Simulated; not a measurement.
# Cr2O2Br2, PBE with spin-orbit coupling: a self-consistent calculation at fixed positions

Program: an electronic-structure code (development build), plane waves with its own PAW datasets. The cell is strained, with displaced atoms. It was generated, and needn't be a real material.

## Input

Lengths are in Å, energies in eV and positions fractional. Keys for the starting density, mixing and convergence are left out.

```yaml
crystal:
  lattice:
    - [3.890414, 0.000387, 0.10708]
    - [0.000324, 3.221558, 0.024929]
    - [0.231734, 0.064482, 8.381173]
  atoms:
    - { symbol: Cr, position: [0.248168, 0.25834, 0.120332], spin: 3, spin_axis: [0.99962, 0.0001, 0.02751] }
    - { symbol: Cr, position: [0.765556, 0.736321, 0.894083], spin: 3, spin_axis: [0.99962, 0.0001, 0.02751] }
    - { symbol: O, position: [0.288018, 0.714274, 0.971445] }
    - { symbol: O, position: [0.800742, 0.205973, 0.03406] }
    - { symbol: Br, position: [0.342529, 0.641553, 0.333023] }
    - { symbol: Br, position: [0.797136, 0.282494, 0.684613] }
kpoints:
  mp_grid: { grid: [5, 6, 2], shift: [0.0, 0.5, 0.0] }
magnetization:
  noncollinear: true
  spin_orbit: true
scf:
  occupations: { method: fermi_dirac }
hamiltonian:
  pseudopotentials: { kind: paw_fr }
  xc: pbe
basis:
  ecutwfc: 420
```

## Result

- Free energy: -13459.9513 eV per cell, -2243.3252 eV per atom (its zero depends on the PAW datasets)
- Energy extrapolated to zero smearing: -13459.9373 eV per cell
- Valence electrons: 54
- k-points at the start of the run: 60
- Spin: spinor wavefunctions
- Total spin moment of the cell: about (5.3, -2.6, -1.1) μB

Electrons near each atom are the smooth valence density's integral over a sphere (radii in Å: Cr 1.40, O 0.95, Br 1.40). The spheres may overlap, only waves up to 11 Å⁻¹ are summed, and the values aren't ionic charges. The spin moments are the program's own, under a smooth weight round each atom that overlaps its neighbours', so an atom can show some of a neighbour's spin and they needn't add up to the total.

| Atom | Electrons | Spin moment (x, y, z), μB |
|---|---|---|
| Cr 1 | 13.80 | 2.28, -1.15, -0.50 |
| Cr 2 | 13.87 | 2.28, -1.14, -0.45 |
| O 3 | 5.72 | 0.37, -0.19, -0.08 |
| O 4 | 5.72 | 0.37, -0.18, -0.08 |
| Br 5 | 6.22 | 0.06, -0.03, -0.01 |
| Br 6 | 6.23 | 0.06, -0.03, -0.01 |

Long-wave Fourier components of the smooth valence density, as its integral over the cell times exp(-iG·r), in electrons:

| h k l | d, Å | Re | Im |
|---|---|---|---|
| 0 0 1 | 8.371 | 25.6 | -0.78 |
| 0 0 2 | 4.185 | 7.49 | -0.03 |
| 1 0 0 | 3.886 | 0.48 | 0.33 |
| 1 0 1 | 3.601 | -15.8 | 3.39 |
| 1 0 -1 | 3.453 | 18.8 | -2.08 |
| 0 1 0 | 3.221 | -3.87 | -0.65 |
| 0 1 1 | 3.022 | -8.90 | 1.11 |
| 0 1 -1 | 2.991 | 9.59 | 0.18 |
| 1 0 2 | 2.929 | -10.2 | -1.20 |
| 0 0 3 | 2.790 | 2.51 | 0.09 |
| 1 0 -2 | 2.773 | 11.6 | 2.58 |
| 0 1 2 | 2.572 | -21.2 | 0.36 |
| 0 1 -2 | 2.534 | 22.8 | 3.94 |
| 1 -1 0 | 2.481 | 7.07 | 4.90 |

This state isn't known to be the ground state.
